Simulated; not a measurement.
# Ni6MgAs4, a composed functional: a self-consistent calculation at fixed positions

Program: an electronic-structure code (development build), plane waves with its own PAW datasets. The cell is disordered. It was generated, and needn't be a real material.

## Input

Lengths are in Å, energies in eV and positions fractional. Keys for the starting density, mixing and convergence are left out.

```yaml
crystal:
  lattice:
    - [5.727181, -0.264502, 0.137116]
    - [0.335016, 4.725665, -0.133619]
    - [-1.22411, 0.4725, 5.379629]
  atoms:
    - { symbol: Ni, position: [0.955661, 0.42158, 0.888226] }
    - { symbol: Ni, position: [0.353425, 0.771222, 0.152273] }
    - { symbol: Ni, position: [0.328976, 0.319911, 0.785315] }
    - { symbol: Ni, position: [0.613827, 0.475509, 0.553165] }
    - { symbol: Ni, position: [0.54062, 0.854809, 0.810337] }
    - { symbol: Ni, position: [0.669873, 0.237831, 0.100786] }
    - { symbol: Mg, position: [0.094058, 0.878724, 0.730779] }
    - { symbol: As, position: [0.697512, 0.958841, 0.460804] }
    - { symbol: As, position: [0.954843, 0.856975, 0.193609] }
    - { symbol: As, position: [0.304821, 0.174059, 0.377657] }
    - { symbol: As, position: [0.000753, 0.463003, 0.469616] }
kpoints:
  mp_grid: { grid: [3, 4, 4], shift: [0.0, 0.5, 0.0] }
magnetization:
  spin_polarized: false
scf:
  occupations: { method: fermi_dirac }
  lower_state_search: "off"
hamiltonian:
  pseudopotentials: { kind: paw }
  xc:
    exchange: { pbe: { weight: 1.0, kappa: 1.04, mu: 0.2502 } }
    correlation: pbe
basis:
  ecutwfc: 420
```

## Result

- Free energy: -56549.7555 eV per cell, -5140.8869 eV per atom (its zero depends on the PAW datasets)
- Energy extrapolated to zero smearing: -56549.6273 eV per cell
- Valence electrons: 178
- k-points at the start of the run: 24
- Spin: not polarised

Electrons near each atom are the smooth valence density's integral over a sphere (radii in Å: Ni 1.38, Mg 1.40, As 1.40). The spheres may overlap, only waves up to 11 Å⁻¹ are summed, and the values aren't ionic charges.

| Atom | Electrons |
|---|---|
| Ni 1 | 17.73 |
| Ni 2 | 17.73 |
| Ni 3 | 17.95 |
| Ni 4 | 17.99 |
| Ni 5 | 17.76 |
| Ni 6 | 17.80 |
| Mg 7 | 9.47 |
| As 8 | 14.70 |
| As 9 | 14.48 |
| As 10 | 14.50 |
| As 11 | 14.61 |

Long-wave Fourier components of the smooth valence density, as its integral over the cell times exp(-iG·r), in electrons:

| h k l | d, Å | Re | Im |
|---|---|---|---|
| 1 0 0 | 5.614 | -14.0 | 5.07 |
| 0 0 1 | 5.418 | -1.85 | 5.98 |
| 0 1 0 | 4.733 | -4.00 | -7.07 |
| 1 0 -1 | 4.366 | -2.23 | 0.66 |
| 1 1 0 | 3.679 | -12.2 | -0.66 |
| 0 1 1 | 3.652 | 13.1 | -14.3 |
| 1 -1 0 | 3.561 | -15.4 | -2.57 |
| 1 0 1 | 3.555 | 5.70 | -10.3 |
| 0 1 -1 | 3.482 | -0.73 | 21.9 |
| 1 -1 -1 | 3.230 | -18.8 | -2.87 |
| 1 1 -1 | 3.189 | 3.16 | 19.6 |
| 1 1 1 | 2.917 | 23.1 | -23.8 |
| 2 0 0 | 2.807 | 11.9 | -0.97 |
| 1 -1 1 | 2.773 | -32.9 | 18.1 |

This state isn't known to be the ground state.
